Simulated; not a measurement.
# ZrCo2As2, PBE: a self-consistent calculation at fixed positions

Program: an electronic-structure code (development build), plane waves with its own PAW datasets. The cell is a known structure type with other elements put in, then strained and with its atoms displaced. It was generated, and needn't be a real material.

## Input

Lengths are in Å, energies in eV and positions fractional. Keys for the starting density, mixing and convergence are left out.

```yaml
crystal:
  lattice:
    - [-0.003349, 3.711664, -0.003583]
    - [3.700207, -0.003349, -0.00122]
    - [1.850216, 1.859407, -5.426859]
  atoms:
    - { symbol: Zr, position: [0.994441, 0.014518, 0.994979] }
    - { symbol: Co, position: [0.724573, 0.243323, 0.511086] }
    - { symbol: Co, position: [0.278131, 0.7661, 0.490277] }
    - { symbol: As, position: [0.379792, 0.348556, 0.269336] }
    - { symbol: As, position: [0.638619, 0.631432, 0.728744] }
kpoints:
  mp_grid: { grid: [5, 5, 4], shift: [0.5, 0.5, 0.0] }
magnetization:
  spin_polarized: false
scf:
  occupations: { method: fermi_dirac, width: 0.088 }
  lower_state_search: "off"
hamiltonian:
  pseudopotentials: { kind: paw }
  xc: pbe
basis:
  ecutwfc: 420
```

## Result

- Free energy: -24150.2044 eV per cell, -4830.0409 eV per atom (its zero depends on the PAW datasets)
- Energy extrapolated to zero smearing: -24150.1428 eV per cell
- Valence electrons: 76
- k-points at the start of the run: 51
- Spin: not polarised

Electrons near each atom are the smooth valence density's integral over a sphere (radii in Å: Zr 1.40, Co 1.39, As 1.40). The spheres may overlap, only waves up to 11 Å⁻¹ are summed, and the values aren't ionic charges.

| Atom | Electrons |
|---|---|
| Zr 1 | 9.90 |
| Co 2 | 17.52 |
| Co 3 | 17.52 |
| As 4 | 14.78 |
| As 5 | 14.76 |

Long-wave Fourier components of the smooth valence density, as its integral over the cell times exp(-iG·r), in electrons:

| h k l | d, Å | Re | Im |
|---|---|---|---|
| 0 0 1 | 5.424 | -24.7 | 0.41 |
| 1 0 1 | 3.514 | -4.22 | 1.16 |
| 1 0 0 | 3.510 | -12.8 | 1.17 |
| 0 1 1 | 3.503 | -8.46 | -1.46 |
| 0 1 0 | 3.501 | -5.04 | -1.57 |
| 0 0 2 | 2.712 | 10.8 | -0.09 |
| 1 -1 0 | 2.623 | -0.43 | -2.08 |
| 1 1 1 | 2.618 | 0.05 | 1.07 |
| 1 0 2 | 2.593 | 19.3 | -0.20 |
| 1 0 -1 | 2.588 | 24.8 | -0.94 |
| 0 1 2 | 2.587 | 18.0 | 1.01 |
| 0 1 -1 | 2.585 | 16.9 | 0.35 |
| 1 -1 1 | 2.362 | 22.6 | 1.44 |
| 1 -1 -1 | 2.361 | 24.8 | 1.07 |

This state isn't known to be the ground state.
